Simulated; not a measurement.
# Br2I4N2Li12, PBE: a self-consistent calculation at fixed positions

Program: an electronic-structure code (development build), plane waves with its own PAW datasets. The cell is a slab in vacuum. It was generated, and needn't be a real material.

## Input

Lengths are in Å, energies in eV and positions fractional. Keys for the starting density, mixing and convergence are left out.

```yaml
crystal:
  lattice:
    - [6.667506, 0.0, 0.0]
    - [-3.348115, 5.788232, 0.0]
    - [0.0, 0.0, 26.64559218]
  atoms:
    - { symbol: Br, position: [0.210954, 0.812957, 0.41613702] }
    - { symbol: Br, position: [0.528227, 0.465018, 0.61784491] }
    - { symbol: I, position: [0.852138, 0.104768, 0.35742973] }
    - { symbol: I, position: [0.171089, 0.78889, 0.56370879] }
    - { symbol: I, position: [0.561705, 0.506411, 0.46081048] }
    - { symbol: I, position: [0.871908, 0.161474, 0.66900307] }
    - { symbol: "N", position: [0.543949, 0.475209, 0.30905812] }
    - { symbol: "N", position: [0.88397, 0.156575, 0.5124665] }
    - { symbol: Li, position: [0.75929, 0.572278, 0.34787984] }
    - { symbol: Li, position: [0.129118, 0.278428, 0.54450634] }
    - { symbol: Li, position: [0.965773, 0.991279, 0.47434567] }
    - { symbol: Li, position: [0.328248, 0.695588, 0.69094188] }
    - { symbol: Li, position: [0.58815, 0.002962, 0.48010401] }
    - { symbol: Li, position: [0.982676, 0.667387, 0.68737264] }
    - { symbol: Li, position: [0.412572, 0.593102, 0.350133] }
    - { symbol: Li, position: [0.752537, 0.222206, 0.55385477] }
    - { symbol: Li, position: [0.986931, 0.404436, 0.47628621] }
    - { symbol: Li, position: [0.288102, 0.996243, 0.68489485] }
    - { symbol: Li, position: [0.388713, 0.214229, 0.34854598] }
    - { symbol: Li, position: [0.705328, 0.892079, 0.55687983] }
kpoints:
  mp_grid: { grid: [3, 3, 1], shift: [0.0, 0.0, 0.0] }
magnetization:
  spin_polarized: false
scf:
  occupations: { method: fermi_dirac }
hamiltonian:
  pseudopotentials: { kind: paw }
  xc: pbe
basis:
  ecutwfc: 420
```

## Result

- Free energy: -38850.5664 eV per cell, -1942.5283 eV per atom (its zero depends on the PAW datasets)
- Energy extrapolated to zero smearing: -38850.3564 eV per cell
- Valence electrons: 128
- k-points at the start of the run: 5
- Spin: not polarised

Electrons near each atom are the smooth valence density's integral over a sphere (radii in Å: Br 1.40, I 1.40, N 1.02, Li 1.40). The spheres may overlap, only waves up to 11 Å⁻¹ are summed, and the values aren't ionic charges.

| Atom | Electrons |
|---|---|
| Br 1 | 6.08 |
| Br 2 | 6.05 |
| I 3 | 15.07 |
| I 4 | 15.08 |
| I 5 | 15.11 |
| I 6 | 15.07 |
| N 7 | 4.59 |
| N 8 | 5.06 |
| Li 9 | 3.56 |
| Li 10 | 3.58 |
| Li 11 | 3.22 |
| Li 12 | 2.48 |
| Li 13 | 2.95 |
| Li 14 | 2.50 |
| Li 15 | 3.02 |
| Li 16 | 3.86 |
| Li 17 | 3.31 |
| Li 18 | 2.49 |
| Li 19 | 2.93 |
| Li 20 | 2.87 |

Long-wave Fourier components of the smooth valence density, as its integral over the cell times exp(-iG·r), in electrons:

| h k l | d, Å | Re | Im |
|---|---|---|---|
| 0 0 1 | 26.646 | -94.3 | 3.35 |
| 0 0 2 | 13.323 | 25.1 | -0.97 |
| 0 0 3 | 8.882 | 19.4 | -3.54 |
| 0 0 4 | 6.661 | -13.8 | 2.13 |
| 0 1 0 | 5.788 | 4.48 | -7.61 |
| 1 -1 0 | 5.784 | 1.40 | 13.9 |
| 1 0 0 | 5.771 | 8.03 | 15.5 |
| 0 1 1 | 5.656 | -3.58 | 7.81 |
| 0 1 -1 | 5.656 | 0.36 | -4.58 |
| 1 -1 1 | 5.652 | -2.17 | -21.1 |
| 1 -1 -1 | 5.652 | -0.01 | 7.66 |
| 1 0 1 | 5.641 | 2.15 | 3.03 |
| 1 0 -1 | 5.641 | -11.4 | -20.4 |
| 0 0 5 | 5.329 | -14.8 | 5.77 |

This state isn't known to be the ground state.
